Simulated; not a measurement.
# Zn4P4Ca2, PBE: a self-consistent calculation at fixed positions

Program: an electronic-structure code (development build), plane waves with its own PAW datasets. The cell is strained, with displaced atoms. It was generated, and needn't be a real material.

## Input

Lengths are in Å, energies in eV and positions fractional. Keys for the starting density, mixing and convergence are left out.

```yaml
crystal:
  lattice:
    - [6.149126, 3.414637, 0.073612]
    - [-2.129041, 3.552045, 0.010984]
    - [2.063054, 3.53542, 7.076791]
  atoms:
    - { symbol: Zn, position: [0.356325, 0.678429, 0.622037] }
    - { symbol: Zn, position: [0.831969, 0.166859, 0.638791] }
    - { symbol: Zn, position: [0.157935, 0.817616, 0.36852] }
    - { symbol: Zn, position: [0.650363, 0.297243, 0.373763] }
    - { symbol: P, position: [0.036305, 0.37813, 0.260338] }
    - { symbol: P, position: [0.538116, 0.882553, 0.253886] }
    - { symbol: P, position: [0.465831, 0.140857, 0.741684] }
    - { symbol: P, position: [0.951126, 0.631122, 0.733336] }
    - { symbol: Ca, position: [0.013561, 0.014029, 0.993776] }
    - { symbol: Ca, position: [0.501333, 0.482577, 0.002268] }
kpoints:
  mp_grid: { grid: [3, 5, 3], shift: [0.0, 0.0, 0.0] }
magnetization:
  spin_polarized: false
scf:
  occupations: { method: fermi_dirac }
  lower_state_search: "off"
hamiltonian:
  pseudopotentials: { kind: paw }
  xc: pbe
basis:
  ecutwfc: 420
```

## Result

- Free energy: -19939.3257 eV per cell, -1993.9326 eV per atom (its zero depends on the PAW datasets)
- Energy extrapolated to zero smearing: -19939.3249 eV per cell
- Valence electrons: 88
- k-points at the start of the run: 23
- Spin: not polarised

Electrons near each atom are the smooth valence density's integral over a sphere (radii in Å: Zn 1.40, P 1.39, Ca 1.40). The spheres may overlap, only waves up to 11 Å⁻¹ are summed, and the values aren't ionic charges.

| Atom | Electrons |
|---|---|
| Zn 1 | 11.18 |
| Zn 2 | 11.34 |
| Zn 3 | 11.27 |
| Zn 4 | 11.24 |
| P 5 | 4.56 |
| P 6 | 4.59 |
| P 7 | 4.63 |
| P 8 | 4.56 |
| Ca 9 | 8.41 |
| Ca 10 | 8.44 |

Long-wave Fourier components of the smooth valence density, as its integral over the cell times exp(-iG·r), in electrons:

| h k l | d, Å | Re | Im |
|---|---|---|---|
| 0 0 1 | 7.033 | -14.1 | 0.30 |
| 1 0 1 | 6.340 | -0.59 | -0.72 |
| 1 0 0 | 6.236 | -1.89 | 0.39 |
| 0 1 1 | 3.977 | -0.27 | -1.71 |
| 0 1 0 | 3.964 | 1.67 | -1.64 |
| 1 0 2 | 3.939 | -0.14 | -0.42 |
| 1 0 -1 | 3.864 | 3.05 | -0.43 |
| 1 -1 0 | 3.619 | -11.5 | -0.01 |
| 0 0 2 | 3.517 | 0.68 | 0.10 |
| 1 1 1 | 3.516 | -12.0 | -1.41 |
| 2 0 1 | 3.514 | -7.99 | -1.32 |
| 1 -1 1 | 3.226 | 10.2 | 0.62 |
| 1 -1 -1 | 3.211 | 38.7 | -2.94 |
| 2 0 2 | 3.170 | 37.8 | -1.19 |

This state isn't known to be the ground state.
